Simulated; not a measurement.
# ClBi2O4Lu, PBE: a self-consistent calculation at fixed positions

Program: an electronic-structure code (development build), plane waves with its own PAW datasets. The cell is a known structure type with other elements put in, at an estimated volume. It was generated, and needn't be a real material.

## Input

Lengths are in Å, energies in eV and positions fractional. Keys for the starting density, mixing and convergence are left out.

```yaml
crystal:
  lattice:
    - [3.847947, 0.0, 0.0]
    - [0.0, 3.847947, 0.0]
    - [0.0, 0.0, 8.904241]
  atoms:
    - { symbol: Cl, position: [0.0, 0.0, 0.5] }
    - { symbol: Bi, position: [0.5, 0.5, 0.7194] }
    - { symbol: Bi, position: [0.5, 0.5, 0.2806] }
    - { symbol: O, position: [0.5, 0.0, 0.847] }
    - { symbol: O, position: [0.0, 0.5, 0.847] }
    - { symbol: O, position: [0.5, 0.0, 0.153] }
    - { symbol: O, position: [0.0, 0.5, 0.153] }
    - { symbol: Lu, position: [0.0, 0.0, 0.0] }
kpoints:
  mp_grid: { grid: [5, 5, 2], shift: [0.5, 0.5, 0.5] }
magnetization:
  spin_polarized: false
scf:
  occupations: { method: fermi_dirac }
  lower_state_search: "off"
hamiltonian:
  pseudopotentials: { kind: paw }
  xc: pbe
basis:
  ecutwfc: 420
```

## Result

- Free energy: -42880.7703 eV per cell, -5360.0963 eV per atom (its zero depends on the PAW datasets)
- Energy extrapolated to zero smearing: -42880.7703 eV per cell
- Valence electrons: 86
- k-points at the start of the run: 6
- Spin: not polarised

Electrons near each atom are the smooth valence density's integral over a sphere (radii in Å: Cl 1.28, Bi 1.40, O 0.95, Lu 1.40). The spheres may overlap, only waves up to 11 Å⁻¹ are summed, and the values aren't ionic charges.

| Atom | Electrons |
|---|---|
| Cl 1 | 6.20 |
| Bi 2 | 12.74 |
| Bi 3 | 12.74 |
| O 4 | 5.70 |
| O 5 | 5.70 |
| O 6 | 5.70 |
| O 7 | 5.70 |
| Lu 8 | 22.92 |

Long-wave Fourier components of the smooth valence density, as its integral over the cell times exp(-iG·r), in electrons:

| h k l | d, Å | Re | Im |
|---|---|---|---|
| 0 0 1 | 8.904 | 25.3 | 0.00 |
| 0 0 2 | 4.452 | -1.51 | 0.00 |
| 0 1 0 | 3.848 | 4.73 | 0.00 |
| 1 0 0 | 3.848 | 4.73 | 0.00 |
| 0 1 1 | 3.532 | 18.0 | 0.00 |
| 0 1 -1 | 3.532 | 18.0 | 0.00 |
| 1 0 1 | 3.532 | 18.0 | 0.00 |
| 1 0 -1 | 3.532 | 18.0 | 0.00 |
| 0 0 3 | 2.968 | 4.73 | 0.00 |
| 0 1 2 | 2.911 | 34.3 | 0.00 |
| 0 1 -2 | 2.911 | 34.3 | 0.00 |
| 1 0 2 | 2.911 | 34.3 | 0.00 |
| 1 0 -2 | 2.911 | 34.3 | 0.00 |
| 1 1 0 | 2.721 | 16.4 | 0.00 |

This state isn't known to be the ground state.
